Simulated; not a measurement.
# K2NiO2, PBE with spin-orbit coupling: a self-consistent calculation at fixed positions

Program: an electronic-structure code (development build), plane waves with its own PAW datasets. The cell is strained, with displaced atoms. It was generated, and needn't be a real material.

## Input

Lengths are in Å, energies in eV and positions fractional. Keys for the starting density, mixing and convergence are left out.

```yaml
crystal:
  lattice:
    - [0.098119, 4.036391, 0.071821]
    - [3.749352, 0.098119, 0.10633]
    - [1.75106, 1.95062, -6.04382]
  atoms:
    - { symbol: K, position: [0.682959, 0.651053, 0.67888] }
    - { symbol: K, position: [0.345615, 0.358089, 0.307989] }
    - { symbol: Ni, position: [0.99759, 0.030226, 0.988124], spin: 2, spin_axis: [0.2658, 0.2961, -0.91743] }
    - { symbol: O, position: [0.861003, 0.909336, 0.266178] }
    - { symbol: O, position: [0.13563, 0.115795, 0.719204] }
kpoints:
  mp_grid: { grid: [5, 5, 3], shift: [0.0, 0.5, 0.5] }
magnetization:
  noncollinear: true
  spin_orbit: true
scf:
  occupations: { method: fermi_dirac }
hamiltonian:
  pseudopotentials: { kind: paw_fr }
  xc: pbe
basis:
  ecutwfc: 420
```

## Result

- Free energy: -10051.1586 eV per cell, -2010.2317 eV per atom (its zero depends on the PAW datasets)
- Energy extrapolated to zero smearing: -10051.1564 eV per cell
- Valence electrons: 48
- k-points at the start of the run: 75
- Spin: spinor wavefunctions
- Total spin moment of the cell: about (1.0, 1.7, 0.0) μB

Electrons near each atom are the smooth valence density's integral over a sphere (radii in Å: K 1.40, Ni 1.38, O 0.95). The spheres may overlap, only waves up to 11 Å⁻¹ are summed, and the values aren't ionic charges. The spin moments are the program's own, under a smooth weight round each atom that overlaps its neighbours', so an atom can show some of a neighbour's spin and they needn't add up to the total.

| Atom | Electrons | Spin moment (x, y, z), μB |
|---|---|---|
| K 1 | 7.91 | 0.00, 0.01, 0.00 |
| K 2 | 7.90 | 0.00, 0.01, 0.00 |
| Ni 3 | 18.79 | 0.65, 1.08, -0.01 |
| O 4 | 5.65 | 0.25, 0.42, -0.01 |
| O 5 | 5.70 | 0.27, 0.45, -0.01 |

Long-wave Fourier components of the smooth valence density, as its integral over the cell times exp(-iG·r), in electrons:

| h k l | d, Å | Re | Im |
|---|---|---|---|
| 0 0 1 | 6.123 | 8.94 | 0.90 |
| 1 0 0 | 3.869 | 15.6 | 0.84 |
| 1 0 1 | 3.790 | 14.1 | 2.06 |
| 0 1 0 | 3.635 | 15.2 | -3.18 |
| 0 1 1 | 3.524 | 13.4 | -1.89 |
| 0 0 2 | 3.061 | -2.36 | 0.65 |
| 1 0 -1 | 2.919 | 15.5 | -1.80 |
| 0 1 -1 | 2.837 | 15.8 | -3.32 |
| 1 0 2 | 2.820 | 14.9 | 1.34 |
| 1 1 1 | 2.812 | 30.8 | -2.22 |
| 0 1 2 | 2.685 | 14.0 | -0.14 |
| 1 -1 0 | 2.678 | 29.4 | 2.76 |
| 1 1 0 | 2.621 | 9.24 | -1.79 |
| 1 1 2 | 2.494 | 6.11 | -0.25 |

This state isn't known to be the ground state.
